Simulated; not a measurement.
# NdCeZn4Mg2, a composed functional: a self-consistent calculation at fixed positions

Program: an electronic-structure code (development build), plane waves with its own PAW datasets. The cell is a crystal's, with a point defect. It was generated, and needn't be a real material.

## Input

Lengths are in Å, energies in eV and positions fractional. Keys for the starting density, mixing and convergence are left out.

```yaml
crystal:
  lattice:
    - [-3.582193, 7.161576, 3.604492]
    - [3.307708, -0.063414, 3.456834]
    - [3.354314, 3.521859, -0.11002]
  atoms:
    - { symbol: Nd, position: [0.003327, 0.969426, 0.991441] }
    - { symbol: Ce, position: [0.516627, 0.5608, 0.887891] }
    - { symbol: Zn, position: [0.117954, 0.453928, 0.197246] }
    - { symbol: Zn, position: [0.644957, 0.833534, 0.263969] }
    - { symbol: Zn, position: [0.395487, 0.205395, 0.693361] }
    - { symbol: Zn, position: [0.858058, 0.630435, 0.738353] }
    - { symbol: Mg, position: [0.241379, 0.78358, 0.504153] }
    - { symbol: Mg, position: [0.720362, 0.208424, 0.494781] }
kpoints:
  mp_grid: { grid: [2, 4, 5], shift: [0.0, 0.0, 0.0] }
magnetization:
  spin_polarized: false
scf:
  occupations: { method: cold, width: 0.1491 }
  lower_state_search: "off"
hamiltonian:
  pseudopotentials: { kind: paw }
  xc: { exchange: { b88: 0.67, rpw86: 0.33 }, correlation: pbesol }
basis:
  ecutwfc: 420
```

## Result

- Free energy: -31223.6919 eV per cell, -3902.9615 eV per atom (its zero depends on the PAW datasets)
- Energy extrapolated to zero smearing: -31223.6607 eV per cell
- Valence electrons: 94
- k-points at the start of the run: 22
- Spin: not polarised

Electrons near each atom are the smooth valence density's integral over a sphere (radii in Å: Nd 1.40, Ce 1.40, Zn 1.40, Mg 1.40). The spheres may overlap, only waves up to 11 Å⁻¹ are summed, and the values aren't ionic charges.

| Atom | Electrons |
|---|---|
| Nd 1 | 11.65 |
| Ce 2 | 9.53 |
| Zn 3 | 11.30 |
| Zn 4 | 11.40 |
| Zn 5 | 11.33 |
| Zn 6 | 11.27 |
| Mg 7 | 8.89 |
| Mg 8 | 9.02 |

Long-wave Fourier components of the smooth valence density, as its integral over the cell times exp(-iG·r), in electrons:

| h k l | d, Å | Re | Im |
|---|---|---|---|
| 1 0 0 | 8.277 | 0.40 | 3.90 |
| 1 0 1 | 4.281 | 9.56 | -7.03 |
| 0 1 0 | 4.220 | -2.33 | 8.06 |
| 2 0 0 | 4.138 | -0.78 | -5.91 |
| 0 0 1 | 4.093 | -3.71 | 4.92 |
| 0 1 1 | 4.040 | 1.44 | 0.82 |
| 1 -1 0 | 4.019 | 3.02 | -2.86 |
| 1 1 1 | 3.923 | -0.53 | 1.57 |
| 2 0 1 | 3.566 | -7.46 | 2.34 |
| 1 1 0 | 3.545 | -6.73 | 8.33 |
| 1 -1 -1 | 3.395 | -8.69 | -3.01 |
| 1 0 -1 | 3.262 | 9.32 | 3.91 |
| 2 -1 0 | 3.213 | -6.36 | 3.37 |
| 2 1 1 | 3.196 | 11.7 | 6.09 |

This state isn't known to be the ground state.
